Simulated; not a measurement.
# CdHgO2, HSE06: a self-consistent calculation at fixed positions

Program: an electronic-structure code (development build), plane waves with its own PAW datasets. The cell is strained, with displaced atoms. It was generated, and needn't be a real material.

## Input

Lengths are in Å, energies in eV and positions fractional. Keys for the starting density, mixing and convergence are left out.

```yaml
crystal:
  lattice:
    - [3.074124, 1.774866, 0.003679]
    - [3.075019, -1.776404, -0.003671]
    - [0.133909, -0.012542, -6.05696]
  atoms:
    - { symbol: Cd, position: [0.963731, 0.0535, 0.035046] }
    - { symbol: Hg, position: [0.465224, 0.512341, 0.440976] }
    - { symbol: O, position: [0.348326, 0.314677, 0.190377] }
    - { symbol: O, position: [0.718592, 0.67899, 0.762811] }
kpoints:
  mp_grid: { grid: [4, 4, 2], shift: [0, 0, 0] }
magnetization:
  spin_polarized: false
scf:
  occupations: { method: gaussian, width: 0.0664 }
hamiltonian:
  pseudopotentials: { kind: paw }
  xc: hse06
basis:
  ecutwfc: 420
```

## Result

The hybrid ran on the mesh above. Its free energy and density were then corrected to a 6×6×3 mesh, by adding the change that a PBE run showed between the two meshes.

- Free energy: -23204.6967 eV per cell, -5801.1742 eV per atom (its zero depends on the PAW datasets)
- Valence electrons: 52
- k-points at the start of the run: 20
- Spin: not polarised

Electrons near each atom are the smooth valence density's integral over a sphere (radii in Å: Cd 1.40, Hg 1.40, O 0.95). The spheres may overlap, only waves up to 11 Å⁻¹ are summed, and the values aren't ionic charges.

| Atom | Electrons |
|---|---|
| Cd 1 | 18.62 |
| Hg 2 | 18.83 |
| O 3 | 5.80 |
| O 4 | 5.44 |

Long-wave Fourier components of the smooth valence density, as its integral over the cell times exp(-iG·r), in electrons:

| h k l | d, Å | Re | Im |
|---|---|---|---|
| 0 0 1 | 6.057 | 3.59 | -9.67 |
| 0 1 0 | 3.076 | -3.53 | -3.62 |
| 1 0 0 | 3.075 | -2.62 | 1.07 |
| 1 1 0 | 3.074 | 20.1 | 1.45 |
| 0 0 2 | 3.029 | 13.6 | 0.34 |
| 1 1 1 | 2.766 | 6.74 | -10.0 |
| 0 1 1 | 2.759 | 13.7 | -4.75 |
| 1 0 1 | 2.750 | 14.0 | 7.03 |
| 1 0 -1 | 2.733 | 29.0 | 1.33 |
| 0 1 -1 | 2.726 | 29.3 | -7.30 |
| 1 1 -1 | 2.717 | -5.44 | 6.45 |
| 1 1 2 | 2.182 | 20.8 | 2.20 |
| 0 1 2 | 2.174 | 0.06 | -12.7 |
| 1 0 2 | 2.166 | 4.61 | -9.44 |

This state isn't known to be the ground state.
